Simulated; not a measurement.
# Mn2Sb2Pd4, r2SCAN: a self-consistent calculation at fixed positions

Program: an electronic-structure code (development build), plane waves with its own PAW datasets. The cell is a slab in vacuum. It was generated, and needn't be a real material.

## Input

Lengths are in Å, energies in eV and positions fractional. Keys for the starting density, mixing and convergence are left out.

```yaml
crystal:
  lattice:
    - [4.581041, 0.0, 0.0]
    - [2.182663, -3.860472, 0.0]
    - [0.0, 0.0, 23.29047495]
  atoms:
    - { symbol: Mn, position: [0.295923, 0.270431, 0.48462078], spin: 4.5 }
    - { symbol: Mn, position: [0.595286, 0.567347, 0.63504394], spin: 4.5 }
    - { symbol: Sb, position: [0.631834, 0.595442, 0.40053225] }
    - { symbol: Sb, position: [0.936614, 0.907107, 0.55943886] }
    - { symbol: Pd, position: [0.295929, 0.279929, 0.36495606], spin: 1.0 }
    - { symbol: Pd, position: [0.613832, 0.585971, 0.51745076], spin: 1.0 }
    - { symbol: Pd, position: [0.944823, 0.938227, 0.44139422], spin: 1.0 }
    - { symbol: Pd, position: [0.27617, 0.235624, 0.59736885], spin: 1.0 }
kpoints:
  mp_grid: { grid: [5, 5, 1], shift: [0.5, 0.0, 0.0] }
magnetization:
  spin_polarized: true
scf:
  occupations: { method: fermi_dirac, width: 0.0102 }
hamiltonian:
  pseudopotentials: { kind: paw }
  xc: r2scan
efield:
  axis: 3
  dipole_correction: true
  amplitude: 0.066
basis:
  ecutwfc: 500
```

## Result

- Free energy: -48749.9465 eV per cell, -6093.7433 eV per atom (its zero depends on the PAW datasets)
- Energy extrapolated to zero smearing: -48749.9460 eV per cell
- Valence electrons: 132
- k-points at the start of the run: 13
- Spin: collinear
- Total spin moment of the cell: about 8.9 μB

Electrons near each atom are the smooth valence density's integral over a sphere (radii in Å: Mn 1.40, Sb 1.40, Pd 1.40). The spheres may overlap, only waves up to 11 Å⁻¹ are summed, and the values aren't ionic charges. The spin moments are the program's own, from other spheres that don't overlap.

| Atom | Electrons | Spin moment, μB |
|---|---|---|
| Mn 1 | 14.14 | 4.12 |
| Mn 2 | 13.82 | 4.38 |
| Sb 3 | 13.17 | -0.06 |
| Sb 4 | 13.21 | -0.03 |
| Pd 5 | 17.22 | -0.02 |
| Pd 6 | 17.50 | 0.06 |
| Pd 7 | 17.39 | 0.00 |
| Pd 8 | 17.42 | 0.11 |

Long-wave Fourier components of the smooth valence density, as its integral over the cell times exp(-iG·r), in electrons:

| h k l | d, Å | Re | Im |
|---|---|---|---|
| 0 0 1 | 23.291 | -111 | -1.18 |
| 0 0 2 | 11.645 | 61.2 | 1.08 |
| 0 0 3 | 7.763 | -8.83 | 0.33 |
| 0 0 4 | 5.823 | -21.5 | -1.79 |
| 0 0 5 | 4.658 | 22.6 | 1.82 |
| 1 0 0 | 3.988 | -14.1 | -5.90 |
| 1 0 1 | 3.931 | 4.90 | -0.06 |
| 1 0 -1 | 3.931 | 13.4 | 6.50 |
| 1 1 0 | 3.891 | -8.76 | -3.33 |
| 0 0 6 | 3.882 | -5.29 | -0.18 |
| 0 1 0 | 3.861 | -12.4 | -9.98 |
| 1 1 1 | 3.838 | 12.9 | 6.33 |
| 1 1 -1 | 3.838 | -1.87 | -3.35 |
| 0 1 1 | 3.808 | 3.46 | 3.73 |

This state isn't known to be the ground state.
